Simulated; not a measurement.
# O2Pr2, a composed functional: a self-consistent calculation at fixed positions

Program: an electronic-structure code (development build), plane waves with its own PAW datasets. The system is an isolated atom, molecule or cluster in a periodic box.

## Input

Lengths are in Å, energies in eV and positions fractional. Keys for the starting density, mixing and convergence are left out.

```yaml
crystal:
  lattice:
    - [11.444437, 0.0, 0.0]
    - [0.0, 13.440366, 0.0]
    - [0.0, 0.0, 12.80555]
  atoms:
    - { symbol: O, position: [0.490576051, 0.545075734, 0.409000451] }
    - { symbol: Pr, position: [0.457643798, 0.389682519, 0.438568692], spin: 2 }
    - { symbol: O, position: [0.501961139, 0.446972179, 0.590999549] }
    - { symbol: Pr, position: [0.542356202, 0.610317481, 0.561376619], spin: 2 }
kpoints:
  mp_grid: { grid: [1, 1, 1], shift: [0.0, 0.0, 0.0] }
magnetization:
  spin_polarized: true
scf:
  occupations: { method: fermi_dirac }
hamiltonian:
  pseudopotentials: { kind: paw }
  xc: { exchange: r2scan, correlation: pbesol }
basis:
  ecutwfc: 500
```

## Result

- Free energy: -15059.0488 eV per cell, -3764.7622 eV per atom (its zero depends on the PAW datasets)
- Energy extrapolated to zero smearing: -15058.9645 eV per cell
- Valence electrons: 38
- k-points at the start of the run: 1
- Spin: collinear
- Total spin moment of the cell: about 6.0 μB

Electrons near each atom are the smooth valence density's integral over a sphere (radii in Å: O 0.95, Pr 1.40). The spheres may overlap, only waves up to 11 Å⁻¹ are summed, and the values aren't ionic charges. The spin moments are the program's own, from other spheres that don't overlap.

| Atom | Electrons | Spin moment, μB |
|---|---|---|
| O 1 | 5.68 | -0.09 |
| Pr 2 | 10.73 | 2.23 |
| O 3 | 5.66 | -0.09 |
| Pr 4 | 10.55 | 2.27 |

Long-wave Fourier components of the smooth valence density, as its integral over the cell times exp(-iG·r), in electrons:

| h k l | d, Å | Re | Im |
|---|---|---|---|
| 0 1 0 | 13.440 | -30.5 | 0.01 |
| 0 0 1 | 12.806 | -32.7 | 0.20 |
| 1 0 0 | 11.444 | -35.2 | -0.21 |
| 0 1 1 | 9.271 | 22.9 | 0.06 |
| 0 1 -1 | 9.271 | 29.5 | 0.04 |
| 1 1 0 | 8.713 | 24.9 | 0.44 |
| 1 -1 0 | 8.713 | 32.1 | 0.02 |
| 1 0 1 | 8.533 | 27.9 | 0.09 |
| 1 0 -1 | 8.533 | 32.7 | 0.25 |
| 1 1 1 | 7.204 | -16.6 | -0.48 |
| 1 1 -1 | 7.204 | -25.9 | -0.29 |
| 1 -1 1 | 7.204 | -28.6 | 0.00 |
| 1 -1 -1 | 7.204 | -26.6 | 0.05 |
| 0 2 0 | 6.720 | 13.8 | 0.43 |

This state isn't known to be the ground state.
